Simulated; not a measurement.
# Mg2Fe4O8, PBE +U: a self-consistent calculation at fixed positions

Program: an electronic-structure code (development build), plane waves with its own PAW datasets. The cell matches entry 1011245 of the Crystallography Open Database, at 1.020 times its volume per atom.

## Input

Lengths are in Å, energies in eV and positions fractional. Keys for the starting density, mixing and convergence are left out.

```yaml
crystal:
  lattice:
    - [0.0, 4.20734602, 4.20734602]
    - [4.20734602, 0.0, 4.20734602]
    - [4.20734602, 4.20734602, 0.0]
  atoms:
    - { symbol: Mg, position: [0.0, 0.0, 0.0] }
    - { symbol: Mg, position: [0.25, 0.25, 0.25] }
    - { symbol: Fe, position: [0.625, 0.625, 0.625] }
    - { symbol: Fe, position: [0.125, 0.625, 0.625] }
    - { symbol: Fe, position: [0.625, 0.625, 0.125] }
    - { symbol: Fe, position: [0.625, 0.125, 0.625] }
    - { symbol: O, position: [0.375, 0.375, 0.375] }
    - { symbol: O, position: [0.375, 0.875, 0.875] }
    - { symbol: O, position: [0.375, 0.375, 0.875] }
    - { symbol: O, position: [0.875, 0.375, 0.875] }
    - { symbol: O, position: [0.875, 0.375, 0.375] }
    - { symbol: O, position: [0.875, 0.875, 0.875] }
    - { symbol: O, position: [0.375, 0.875, 0.375] }
    - { symbol: O, position: [0.875, 0.875, 0.375] }
kpoints:
  mp_grid: { grid: [4, 4, 4], shift: [0.0, 0.0, 0.0] }
magnetization:
  spin_polarized: true
scf:
  occupations: { method: fermi_dirac }
hamiltonian:
  pseudopotentials: { kind: paw }
  xc: pbe
  hubbard:
    projectors: all-electron-ortho-atomic
    sites:
      - { species: Fe, l: d, u_eff: 4.77 }
      - { species: O, l: p, u_eff: 6.99 }
basis:
  ecutwfc: 420
```

## Result

- Free energy: -26286.4409 eV per cell, -1877.6029 eV per atom (its zero depends on the PAW datasets)
- Energy extrapolated to zero smearing: -26286.4409 eV per cell
- Valence electrons: 132
- k-points at the start of the run: 36 (the crystal's symmetry wasn't imposed)
- Spin: collinear
- Total spin moment of the cell: about 20.0 μB

Electrons near each atom are the smooth valence density's integral over a sphere (radii in Å: Mg 1.40, Fe 1.40, O 0.95). The spheres may overlap, only waves up to 11 Å⁻¹ are summed, and the values aren't ionic charges. The spin moments are the program's own, from other spheres that don't overlap.

| Atom | Electrons | Spin moment, μB |
|---|---|---|
| Mg 1 | 10.91 | 0.01 |
| Mg 2 | 10.91 | 0.01 |
| Fe 3 | 15.23 | 4.16 |
| Fe 4 | 15.23 | 4.16 |
| Fe 5 | 15.23 | 4.16 |
| Fe 6 | 15.23 | 4.16 |
| O 7 | 5.82 | 0.24 |
| O 8 | 5.82 | 0.24 |
| O 9 | 5.82 | 0.24 |
| O 10 | 5.82 | 0.24 |
| O 11 | 5.82 | 0.24 |
| O 12 | 5.82 | 0.24 |
| O 13 | 5.82 | 0.24 |
| O 14 | 5.82 | 0.24 |

Long-wave Fourier components of the smooth valence density, as its integral over the cell times exp(-iG·r), in electrons:

| h k l | d, Å | Re | Im |
|---|---|---|---|
| 0 0 1 | 4.858 | -10.5 | 10.5 |
| 0 1 0 | 4.858 | -10.5 | 10.5 |
| 1 0 0 | 4.858 | -10.5 | 10.5 |
| 1 1 1 | 4.858 | -10.5 | -10.5 |
| 0 1 -1 | 2.975 | 14.2 | 0.00 |
| 1 0 -1 | 2.975 | 14.2 | 0.00 |
| 1 1 2 | 2.975 | 14.2 | 0.00 |
| 1 2 1 | 2.975 | 14.2 | 0.00 |
| 1 -1 0 | 2.975 | 14.2 | 0.00 |
| 2 1 1 | 2.975 | 14.2 | 0.00 |
| 0 1 2 | 2.537 | 20.8 | 20.8 |
| 0 2 1 | 2.537 | 20.8 | 20.8 |
| 1 0 2 | 2.537 | 20.8 | 20.8 |
| 1 1 -1 | 2.537 | 20.8 | -20.8 |

This state isn't known to be the ground state.
